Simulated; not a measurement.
# F3CrCe, PBE: a self-consistent calculation at fixed positions

Program: an electronic-structure code (development build), plane waves with its own PAW datasets. The cell is a known structure type with other elements put in, at an estimated volume. It was generated, and needn't be a real material.

## Input

Lengths are in Å, energies in eV and positions fractional. Keys for the starting density, mixing and convergence are left out.

```yaml
crystal:
  lattice:
    - [4.069438, 0.0, 0.0]
    - [0.0, 4.069438, 0.0]
    - [0.0, 0.0, 4.069438]
  atoms:
    - { symbol: F, position: [0.5, 0.5, 0.0] }
    - { symbol: F, position: [0.0, 0.5, 0.5] }
    - { symbol: F, position: [0.5, 0.0, 0.5] }
    - { symbol: Cr, position: [0.5, 0.5, 0.5] }
    - { symbol: Ce, position: [0.0, 0.0, 0.0] }
kpoints:
  mp_grid: { grid: [5, 5, 5], shift: [0.0, 0.0, 0.0] }
magnetization:
  spin_polarized: false
scf:
  occupations: { method: gaussian, width: 0.2531 }
  lower_state_search: "off"
hamiltonian:
  pseudopotentials: { kind: paw }
  xc: pbe
basis:
  ecutwfc: 420
```

## Result

- Free energy: -12378.3352 eV per cell, -2475.6670 eV per atom (its zero depends on the PAW datasets)
- Energy extrapolated to zero smearing: -12378.1404 eV per cell
- Valence electrons: 47
- k-points at the start of the run: 10
- Spin: not polarised

Electrons near each atom are the smooth valence density's integral over a sphere (radii in Å: F 0.96, Cr 1.40, Ce 1.40). The spheres may overlap, only waves up to 11 Å⁻¹ are summed, and the values aren't ionic charges.

| Atom | Electrons |
|---|---|
| F 1 | 6.73 |
| F 2 | 6.73 |
| F 3 | 6.73 |
| Cr 4 | 13.84 |
| Ce 5 | 9.37 |

Long-wave Fourier components of the smooth valence density, as its integral over the cell times exp(-iG·r), in electrons:

| h k l | d, Å | Re | Im |
|---|---|---|---|
| 0 0 1 | 4.069 | -10.3 | 0.00 |
| 0 1 0 | 4.069 | -10.3 | 0.00 |
| 1 0 0 | 4.069 | -10.3 | 0.00 |
| 0 1 1 | 2.877 | 8.27 | 0.00 |
| 0 1 -1 | 2.877 | 8.27 | 0.00 |
| 1 0 1 | 2.877 | 8.27 | 0.00 |
| 1 0 -1 | 2.877 | 8.27 | 0.00 |
| 1 1 0 | 2.877 | 8.27 | 0.00 |
| 1 -1 0 | 2.877 | 8.27 | 0.00 |
| 1 1 1 | 2.349 | 8.80 | 0.00 |
| 1 1 -1 | 2.349 | 8.80 | 0.00 |
| 1 -1 1 | 2.349 | 8.80 | 0.00 |
| 1 -1 -1 | 2.349 | 8.80 | 0.00 |
| 0 0 2 | 2.035 | 20.7 | 0.00 |

This state isn't known to be the ground state.
